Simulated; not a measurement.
# Ti2F2Te2, a composed functional: a self-consistent calculation at fixed positions

Program: an electronic-structure code (development build), plane waves with its own PAW datasets. The cell is a known structure type with other elements put in, then strained and with its atoms displaced. It was generated, and needn't be a real material.

## Input

Lengths are in Å, energies in eV and positions fractional. Keys for the starting density, mixing and convergence are left out.

```yaml
crystal:
  lattice:
    - [0.058036, 5.037626, -0.032796]
    - [3.446366, 0.039504, -0.009662]
    - [1.7695, 2.578532, -6.223918]
  atoms:
    - { symbol: Ti, position: [0.035987, 0.520282, 0.80706] }
    - { symbol: Ti, position: [0.912349, 0.454037, 0.217727] }
    - { symbol: F, position: [0.344263, 0.991678, 0.955346] }
    - { symbol: F, position: [0.77623, 0.966841, 0.059753] }
    - { symbol: Te, position: [0.235206, 0.301925, 0.46542] }
    - { symbol: Te, position: [0.730615, 0.705648, 0.575125] }
kpoints:
  mp_grid: { grid: [4, 5, 3], shift: [0.0, 0.0, 0.0] }
magnetization:
  spin_polarized: false
scf:
  occupations: { method: tetrahedron }
  lower_state_search: "off"
hamiltonian:
  pseudopotentials: { kind: paw }
  xc: { exchange: { rpw86: 0.27, slater: 0.73 }, correlation: pbesol }
basis:
  ecutwfc: 420
```

## Result

- Free energy: -20199.2797 eV per cell, -3366.5466 eV per atom (its zero depends on the PAW datasets)
- Valence electrons: 70
- k-points at the start of the run: 31
- Spin: not polarised

Electrons near each atom are the smooth valence density's integral over a sphere (radii in Å: Ti 1.40, F 0.96, Te 1.40). The spheres may overlap, only waves up to 11 Å⁻¹ are summed, and the values aren't ionic charges.

| Atom | Electrons |
|---|---|
| Ti 1 | 10.95 |
| Ti 2 | 10.90 |
| F 3 | 6.56 |
| F 4 | 6.64 |
| Te 5 | 14.31 |
| Te 6 | 14.30 |

Long-wave Fourier components of the smooth valence density, as its integral over the cell times exp(-iG·r), in electrons:

| h k l | d, Å | Re | Im |
|---|---|---|---|
| 0 0 1 | 6.202 | -7.62 | 2.31 |
| 1 0 1 | 4.687 | 4.74 | 0.47 |
| 1 0 0 | 4.646 | 14.2 | 3.66 |
| 0 1 1 | 3.325 | 2.88 | 1.03 |
| 0 1 0 | 3.315 | -10.1 | 0.39 |
| 1 0 2 | 3.216 | 7.46 | -4.14 |
| 1 0 -1 | 3.176 | -0.55 | 2.91 |
| 0 0 2 | 3.101 | 10.6 | -2.60 |
| 1 1 1 | 2.875 | 7.62 | -2.75 |
| 1 -1 0 | 2.814 | 1.87 | 1.74 |
| 0 1 2 | 2.654 | 24.0 | -2.12 |
| 0 1 -1 | 2.640 | 18.3 | 2.58 |
| 1 1 2 | 2.620 | -6.49 | 1.87 |
| 1 1 0 | 2.596 | -28.8 | -3.19 |

This state isn't known to be the ground state.
